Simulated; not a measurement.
# YNiIr2Si, a composed functional: a self-consistent calculation at fixed positions

Program: an electronic-structure code (development build), plane waves with its own PAW datasets. The cell is a crystal's, with a point defect. It was generated, and needn't be a real material.

## Input

Lengths are in Å, energies in eV and positions fractional. Keys for the starting density, mixing and convergence are left out.

```yaml
crystal:
  lattice:
    - [4.35857, -0.022955, -0.020653]
    - [-0.022955, 4.25573, 0.024858]
    - [-0.020653, 0.024858, 4.324697]
  atoms:
    - { symbol: "Y", position: [0.989114, 0.033546, 0.01295] }
    - { symbol: Ni, position: [0.991908, 0.48008, 0.508208] }
    - { symbol: Ir, position: [0.518103, 0.020607, 0.478721] }
    - { symbol: Ir, position: [0.478772, 0.515671, 0.006102] }
    - { symbol: Si, position: [0.496922, 0.494786, 0.488346] }
kpoints:
  mp_grid: { grid: [4, 4, 4], shift: [0.0, 0.0, 0.0] }
magnetization:
  spin_polarized: false
scf:
  occupations: { method: tetrahedron }
  lower_state_search: "off"
hamiltonian:
  pseudopotentials: { kind: paw }
  xc: { exchange: r2scan, correlation: pbe }
basis:
  ecutwfc: 500
```

## Result

- Free energy: -34236.9268 eV per cell, -6847.3854 eV per atom (its zero depends on the PAW datasets)
- Valence electrons: 67
- k-points at the start of the run: 36
- Spin: not polarised

Electrons near each atom are the smooth valence density's integral over a sphere (radii in Å: Y 1.40, Ni 1.38, Ir 1.40, Si 1.40). The spheres may overlap, only waves up to 11 Å⁻¹ are summed, and the values aren't ionic charges.

| Atom | Electrons |
|---|---|
| Y 1 | 8.84 |
| Ni 2 | 17.84 |
| Ir 3 | 16.42 |
| Ir 4 | 16.34 |
| Si 5 | 5.84 |

Long-wave Fourier components of the smooth valence density, as its integral over the cell times exp(-iG·r), in electrons:

| h k l | d, Å | Re | Im |
|---|---|---|---|
| 1 0 0 | 4.358 | -5.24 | 1.01 |
| 0 0 1 | 4.324 | -10.4 | -2.23 |
| 0 1 0 | 4.255 | -10.5 | -3.97 |
| 1 0 -1 | 3.084 | -7.46 | -5.01 |
| 1 -1 0 | 3.061 | -7.78 | 4.67 |
| 1 0 1 | 3.055 | -7.30 | -0.71 |
| 0 1 1 | 3.051 | -0.33 | 1.01 |
| 1 1 0 | 3.029 | -6.92 | -0.27 |
| 0 1 -1 | 3.016 | 0.01 | 4.95 |
| 1 -1 -1 | 2.516 | 31.6 | 2.52 |
| 1 1 1 | 2.483 | 31.6 | -0.41 |
| 1 -1 1 | 2.481 | 31.4 | 1.96 |
| 1 1 -1 | 2.479 | 30.9 | 0.19 |
| 2 0 0 | 2.179 | 27.3 | 1.85 |

This state isn't known to be the ground state.
